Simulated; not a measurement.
# Zr6Al2Be, HSE06: a self-consistent calculation at fixed positions

Program: an electronic-structure code (development build), plane waves with its own PAW datasets. The cell is a known structure type with other elements put in, at an estimated volume. It was generated, and needn't be a real material.

## Input

Lengths are in Å, energies in eV and positions fractional. Keys for the starting density, mixing and convergence are left out.

```yaml
crystal:
  lattice:
    - [7.812542, 0.0, 0.0]
    - [-3.906271, 6.765862, 0.0]
    - [0.0, 0.0, 3.314415]
  atoms:
    - { symbol: Zr, position: [0.2531, 0.0, 0.5] }
    - { symbol: Zr, position: [0.7469, 0.7469, 0.5] }
    - { symbol: Zr, position: [0.0, 0.2531, 0.5] }
    - { symbol: Al, position: [0.3333, 0.6667, 0.5] }
    - { symbol: Al, position: [0.6667, 0.3333, 0.5] }
    - { symbol: Be, position: [0.0, 0.0, 0.0] }
    - { symbol: Zr, position: [0.6035, 0.0, 0.0] }
    - { symbol: Zr, position: [0.3965, 0.3965, 0.0] }
    - { symbol: Zr, position: [0.0, 0.6035, 0.0] }
kpoints:
  mp_grid: { grid: [2, 2, 3], shift: [0, 0, 0] }
magnetization:
  spin_polarized: false
scf:
  occupations: { method: fermi_dirac, width: 0.0124 }
hamiltonian:
  pseudopotentials: { kind: paw }
  xc: hse06
basis:
  ecutwfc: 420
```

## Result

The hybrid ran on the mesh above. Its free energy and density were then corrected to a 3×3×5 mesh, by adding the change that a PBE run showed between the two meshes.

- Free energy: -26287.1074 eV per cell, -2920.7897 eV per atom (its zero depends on the PAW datasets)
- Valence electrons: 80
- k-points at the start of the run: 6
- Spin: not polarised

Electrons near each atom are the smooth valence density's integral over a sphere (radii in Å: Zr 1.40, Al 1.40, Be 1.31). The spheres may overlap, only waves up to 11 Å⁻¹ are summed, and the values aren't ionic charges.

| Atom | Electrons |
|---|---|
| Zr 1 | 10.02 |
| Zr 2 | 10.02 |
| Zr 3 | 10.02 |
| Al 4 | 2.29 |
| Al 5 | 2.29 |
| Be 6 | 2.18 |
| Zr 7 | 10.00 |
| Zr 8 | 9.99 |
| Zr 9 | 10.00 |

Long-wave Fourier components of the smooth valence density, as its integral over the cell times exp(-iG·r), in electrons:

| h k l | d, Å | Re | Im |
|---|---|---|---|
| 1 0 0 | 6.766 | 3.17 | 0.01 |
| 0 1 0 | 6.766 | 3.17 | 0.01 |
| 1 -1 0 | 6.766 | 3.18 | 0.00 |
| 1 1 0 | 3.906 | -14.6 | 1.11 |
| 2 -1 0 | 3.906 | -14.6 | -1.11 |
| 1 -2 0 | 3.906 | -14.6 | 1.11 |
| 2 0 0 | 3.383 | 3.58 | -0.03 |
| 0 2 0 | 3.383 | 3.58 | -0.03 |
| 2 -2 0 | 3.383 | 3.60 | 0.00 |
| 0 0 1 | 3.314 | -0.89 | 0.00 |
| 0 1 1 | 2.977 | -7.88 | 0.02 |
| 0 1 -1 | 2.977 | -7.88 | 0.02 |
| 1 0 1 | 2.977 | -7.88 | 0.02 |
| 1 0 -1 | 2.977 | -7.88 | 0.02 |

This state isn't known to be the ground state.
